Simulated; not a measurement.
# Pt4Y4Si4, r2SCAN: a self-consistent calculation at fixed positions

Program: an electronic-structure code (development build), plane waves with its own PAW datasets. The cell is a known structure type with other elements put in, at an estimated volume. It was generated, and needn't be a real material.

## Input

Lengths are in Å, energies in eV and positions fractional. Keys for the starting density, mixing and convergence are left out.

```yaml
crystal:
  lattice:
    - [7.1156, 0.0, 0.0]
    - [0.0, 4.208418, 0.0]
    - [0.0, 0.0, 8.132191]
  atoms:
    - { symbol: Pt, position: [0.14563, 0.25, 0.0638] }
    - { symbol: Pt, position: [0.35437, 0.75, 0.5638] }
    - { symbol: Pt, position: [0.64563, 0.25, 0.4362] }
    - { symbol: Pt, position: [0.85437, 0.75, 0.9362] }
    - { symbol: "Y", position: [0.02422, 0.25, 0.67823] }
    - { symbol: "Y", position: [0.47578, 0.75, 0.17823] }
    - { symbol: "Y", position: [0.52422, 0.25, 0.82177] }
    - { symbol: "Y", position: [0.97578, 0.75, 0.32177] }
    - { symbol: Si, position: [0.26297, 0.25, 0.37804] }
    - { symbol: Si, position: [0.23703, 0.75, 0.87804] }
    - { symbol: Si, position: [0.76297, 0.25, 0.12196] }
    - { symbol: Si, position: [0.73703, 0.75, 0.62196] }
kpoints:
  mp_grid: { grid: [3, 4, 3], shift: [0.0, 0.5, 0.5] }
magnetization:
  spin_polarized: false
scf:
  occupations: { method: fermi_dirac }
  lower_state_search: "off"
hamiltonian:
  pseudopotentials: { kind: paw }
  xc: r2scan
basis:
  ecutwfc: 500
```

## Result

- Free energy: -68155.4500 eV per cell, -5679.6208 eV per atom (its zero depends on the PAW datasets)
- Energy extrapolated to zero smearing: -68155.3207 eV per cell
- Valence electrons: 132
- k-points at the start of the run: 8
- Spin: not polarised

Electrons near each atom are the smooth valence density's integral over a sphere (radii in Å: Pt 1.40, Y 1.40, Si 1.40). The spheres may overlap, only waves up to 11 Å⁻¹ are summed, and the values aren't ionic charges.

| Atom | Electrons |
|---|---|
| Pt 1 | 16.93 |
| Pt 2 | 16.93 |
| Pt 3 | 16.93 |
| Pt 4 | 16.93 |
| Y 5 | 8.82 |
| Y 6 | 8.82 |
| Y 7 | 8.82 |
| Y 8 | 8.82 |
| Si 9 | 3.34 |
| Si 10 | 3.34 |
| Si 11 | 3.34 |
| Si 12 | 3.34 |

Long-wave Fourier components of the smooth valence density, as its integral over the cell times exp(-iG·r), in electrons:

| h k l | d, Å | Re | Im |
|---|---|---|---|
| 1 0 1 | 5.355 | 20.5 | 0.00 |
| 1 0 -1 | 5.355 | 20.5 | 0.00 |
| 0 0 2 | 4.066 | 20.8 | 0.00 |
| 0 1 1 | 3.738 | -1.76 | 0.00 |
| 0 1 -1 | 3.738 | 1.76 | 0.00 |
| 2 0 0 | 3.558 | 4.53 | 0.00 |
| 1 0 2 | 3.530 | -25.0 | 0.00 |
| 1 0 -2 | 3.530 | 25.0 | 0.00 |
| 1 1 1 | 3.309 | -29.1 | 0.00 |
| 1 1 -1 | 3.309 | -29.1 | 0.00 |
| 1 -1 1 | 3.309 | 29.1 | 0.00 |
| 1 -1 -1 | 3.309 | 29.1 | 0.00 |
| 2 0 1 | 3.260 | -10.9 | 0.00 |
| 2 0 -1 | 3.260 | 10.9 | 0.00 |

This state isn't known to be the ground state.
